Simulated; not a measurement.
# Tm2Pt4, RPBE: a self-consistent calculation at fixed positions

Program: an electronic-structure code (development build), plane waves with its own PAW datasets. The cell is strained, with displaced atoms. It was generated, and needn't be a real material.

## Input

Lengths are in Å, energies in eV and positions fractional. Keys for the starting density, mixing and convergence are left out.

```yaml
crystal:
  lattice:
    - [0.006756, 3.836507, 3.827957]
    - [3.831984, -0.022985, 3.857699]
    - [3.816011, 3.850276, -0.007013]
  atoms:
    - { symbol: Tm, position: [0.995273, 0.01722, 0.009389] }
    - { symbol: Tm, position: [0.26115, 0.225234, 0.292927] }
    - { symbol: Pt, position: [0.635724, 0.63834, 0.605246] }
    - { symbol: Pt, position: [0.11924, 0.671931, 0.58869] }
    - { symbol: Pt, position: [0.619819, 0.609184, 0.162027] }
    - { symbol: Pt, position: [0.613523, 0.103513, 0.63816] }
kpoints:
  mp_grid: { grid: [4, 4, 4], shift: [0.5, 0.5, 0.5] }
magnetization:
  spin_polarized: false
scf:
  occupations: { method: fermi_dirac }
  lower_state_search: "off"
hamiltonian:
  pseudopotentials: { kind: paw }
  xc: rpbe
basis:
  ecutwfc: 420
```

## Result

- Free energy: -75998.9284 eV per cell, -12666.4881 eV per atom (its zero depends on the PAW datasets)
- Energy extrapolated to zero smearing: -75998.5061 eV per cell
- Valence electrons: 118
- k-points at the start of the run: 32
- Spin: not polarised

Electrons near each atom are the smooth valence density's integral over a sphere (radii in Å: Tm 1.40, Pt 1.40). The spheres may overlap, only waves up to 11 Å⁻¹ are summed, and the values aren't ionic charges.

| Atom | Electrons |
|---|---|
| Tm 1 | 20.94 |
| Tm 2 | 20.97 |
| Pt 3 | 17.15 |
| Pt 4 | 17.17 |
| Pt 5 | 17.14 |
| Pt 6 | 17.14 |

Long-wave Fourier components of the smooth valence density, as its integral over the cell times exp(-iG·r), in electrons:

| h k l | d, Å | Re | Im |
|---|---|---|---|
| 0 1 0 | 4.461 | 6.17 | 3.08 |
| 0 0 1 | 4.436 | -11.1 | -4.34 |
| 1 1 1 | 4.426 | 2.42 | -4.18 |
| 1 0 0 | 4.415 | -2.47 | 1.71 |
| 1 0 1 | 3.855 | 0.81 | 4.74 |
| 1 1 0 | 3.846 | 0.42 | -3.38 |
| 0 1 1 | 3.821 | 0.57 | -1.02 |
| 0 1 -1 | 2.736 | 27.6 | -6.92 |
| 1 2 1 | 2.719 | 29.0 | -8.64 |
| 1 -1 0 | 2.717 | 29.6 | -4.40 |
| 1 1 2 | 2.710 | 28.1 | -4.82 |
| 2 1 1 | 2.710 | 28.8 | -3.20 |
| 1 0 -1 | 2.703 | 29.4 | 3.23 |
| 1 -1 1 | 2.331 | 17.0 | -21.3 |

This state isn't known to be the ground state.
